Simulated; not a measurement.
# O2Ba4Cr4Bi4, a composed functional: a self-consistent calculation at fixed positions

Program: an electronic-structure code (development build), plane waves with its own PAW datasets. The cell is a known structure type with other elements put in, at an estimated volume. It was generated, and needn't be a real material.

## Input

Lengths are in Å, energies in eV and positions fractional. Keys for the starting density, mixing and convergence are left out.

```yaml
crystal:
  lattice:
    - [2.41936631, 4.1904643, 0.0]
    - [-2.41936631, 4.1904643, 0.0]
    - [0.0, 0.0, 20.24651065]
  atoms:
    - { symbol: O, position: [0.3333, 0.3334, 0.75] }
    - { symbol: O, position: [0.6666, 0.6667, 0.25] }
    - { symbol: Ba, position: [0.0, 0.0, 0.0] }
    - { symbol: Ba, position: [0.0, 0.0, 0.5] }
    - { symbol: Cr, position: [0.3333, 0.3334, 0.6499] }
    - { symbol: Cr, position: [0.6666, 0.6667, 0.1499] }
    - { symbol: Cr, position: [0.3333, 0.3334, 0.8501] }
    - { symbol: Cr, position: [0.6667, 0.6667, 0.3501] }
    - { symbol: Bi, position: [0.3333, 0.3334, 0.3883] }
    - { symbol: Bi, position: [0.6666, 0.6667, 0.8883] }
    - { symbol: Bi, position: [0.3333, 0.3334, 0.1117] }
    - { symbol: Bi, position: [0.6667, 0.6667, 0.6117] }
    - { symbol: Ba, position: [0.0, 0.0, 0.25] }
    - { symbol: Ba, position: [0.0, 0.0, 0.75] }
kpoints:
  mp_grid: { grid: [4, 4, 1], shift: [0.0, 0.0, 0.5] }
magnetization:
  spin_polarized: false
scf:
  occupations: { method: fermi_dirac }
  lower_state_search: "off"
hamiltonian:
  pseudopotentials: { kind: paw }
  xc: { exchange: { b88: 0.32, rpbe: 0.68 }, correlation: pbe }
basis:
  ecutwfc: 420
```

## Result

- Free energy: -88209.4695 eV per cell, -6300.6764 eV per atom (its zero depends on the PAW datasets)
- Energy extrapolated to zero smearing: -88208.9482 eV per cell
- Valence electrons: 168
- k-points at the start of the run: 10
- Spin: not polarised

Electrons near each atom are the smooth valence density's integral over a sphere (radii in Å: O 0.95, Ba 1.40, Cr 1.40, Bi 1.40). The spheres may overlap, only waves up to 11 Å⁻¹ are summed, and the values aren't ionic charges.

| Atom | Electrons |
|---|---|
| O 1 | 5.59 |
| O 2 | 5.59 |
| Ba 3 | 7.36 |
| Ba 4 | 7.36 |
| Cr 5 | 13.08 |
| Cr 6 | 13.08 |
| Cr 7 | 13.08 |
| Cr 8 | 13.08 |
| Bi 9 | 12.94 |
| Bi 10 | 12.94 |
| Bi 11 | 12.94 |
| Bi 12 | 12.94 |
| Ba 13 | 7.39 |
| Ba 14 | 7.39 |

Long-wave Fourier components of the smooth valence density, as its integral over the cell times exp(-iG·r), in electrons:

| h k l | d, Å | Re | Im |
|---|---|---|---|
| 0 0 2 | 10.123 | -18.9 | 0.00 |
| 0 0 4 | 5.062 | -46.3 | 0.00 |
| 0 1 0 | 4.191 | -26.8 | 0.02 |
| 1 0 0 | 4.191 | -26.7 | -0.01 |
| 1 1 0 | 4.191 | -26.7 | 0.01 |
| 0 1 1 | 4.104 | 16.6 | -0.01 |
| 0 1 -1 | 4.104 | -16.6 | 0.01 |
| 1 0 1 | 4.104 | 16.6 | 0.00 |
| 1 0 -1 | 4.104 | -16.6 | -0.01 |
| 1 1 1 | 4.104 | -16.6 | 0.00 |
| 1 1 -1 | 4.104 | 16.6 | -0.01 |
| 0 1 2 | 3.872 | 8.26 | 0.00 |
| 0 1 -2 | 3.872 | 8.26 | 0.00 |
| 1 0 2 | 3.872 | 8.25 | 0.00 |

This state isn't known to be the ground state.
